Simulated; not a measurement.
# Mn2C2O6, PBE +U: a self-consistent calculation at fixed positions

Program: an electronic-structure code (development build), plane waves with its own PAW datasets. The cell is strained, with displaced atoms. It was generated, and needn't be a real material.

## Input

Lengths are in Å, energies in eV and positions fractional. Keys for the starting density, mixing and convergence are left out.

```yaml
crystal:
  lattice:
    - [4.937662, -0.069657, -0.006241]
    - [-2.529156, 4.328795, 0.004453]
    - [-2.495761, 1.467832, 5.259161]
  atoms:
    - { symbol: Mn, position: [0.986306, 0.99339, 0.984288], spin: 4.5 }
    - { symbol: Mn, position: [0.481542, 0.520945, 0.492142], spin: -4.5 }
    - { symbol: C, position: [0.232813, 0.762085, 0.747421], spin: 0.0 }
    - { symbol: C, position: [0.739605, 0.250357, 0.234096], spin: 0.0 }
    - { symbol: O, position: [0.526004, 0.744694, 0.736361], spin: 0.0 }
    - { symbol: O, position: [0.25376, 0.020408, 0.74194], spin: 0.0 }
    - { symbol: O, position: [0.981354, 0.499099, 0.740693], spin: 0.0 }
    - { symbol: O, position: [0.481788, 0.245454, 0.253724], spin: 0.0 }
    - { symbol: O, position: [0.746474, 0.966276, 0.243924], spin: 0.0 }
    - { symbol: O, position: [0.009959, 0.526956, 0.240178], spin: 0.0 }
kpoints:
  mp_grid: { grid: [5, 4, 4], shift: [0.5, 0.0, 0.5] }
magnetization:
  spin_polarized: true
scf:
  occupations: { method: fermi_dirac }
hamiltonian:
  pseudopotentials: { kind: paw }
  xc: pbe
  hubbard:
    projectors: all-electron-ortho-atomic
    sites: [{ species: Mn, l: d, u_eff: 3.79 }]
basis:
  ecutwfc: 420
```

## Result

- Free energy: -11701.3681 eV per cell, -1170.1368 eV per atom (its zero depends on the PAW datasets)
- Energy extrapolated to zero smearing: -11701.3681 eV per cell
- Valence electrons: 74
- k-points at the start of the run: 40
- Spin: collinear
- Total spin moment of the cell: about 0.0 μB

Electrons near each atom are the smooth valence density's integral over a sphere (radii in Å: Mn 1.40, C 1.06, O 0.95). The spheres may overlap, only waves up to 11 Å⁻¹ are summed, and the values aren't ionic charges. The spin moments are the program's own, from other spheres that don't overlap.

| Atom | Electrons | Spin moment, μB |
|---|---|---|
| Mn 1 | 13.82 | 4.27 |
| Mn 2 | 13.93 | -4.16 |
| C 3 | 5.62 | 0.00 |
| C 4 | 5.21 | 0.00 |
| O 5 | 5.74 | 0.00 |
| O 6 | 6.03 | 0.00 |
| O 7 | 5.97 | 0.00 |
| O 8 | 5.89 | 0.00 |
| O 9 | 5.79 | 0.00 |
| O 10 | 5.89 | 0.00 |

Long-wave Fourier components of the smooth valence density, as its integral over the cell times exp(-iG·r), in electrons:

| h k l | d, Å | Re | Im |
|---|---|---|---|
| 0 0 1 | 5.256 | -0.45 | 0.62 |
| 1 -1 -1 | 4.180 | -0.38 | -3.04 |
| 0 1 0 | 4.141 | 0.16 | 3.40 |
| 1 0 0 | 4.082 | -0.10 | 0.23 |
| 1 -1 0 | 3.793 | 10.7 | 1.55 |
| 0 1 1 | 3.771 | 10.4 | 0.04 |
| 1 0 -1 | 3.729 | 10.9 | 0.84 |
| 1 -1 -2 | 2.919 | 29.2 | 0.31 |
| 0 1 -1 | 2.902 | 30.2 | -2.65 |
| 1 0 1 | 2.880 | 30.7 | 4.34 |
| 0 0 2 | 2.628 | -8.85 | 0.21 |
| 1 -1 1 | 2.546 | 0.34 | -1.20 |
| 0 1 2 | 2.542 | 0.37 | 1.84 |
| 1 0 -2 | 2.530 | -0.34 | -1.10 |

This state isn't known to be the ground state.
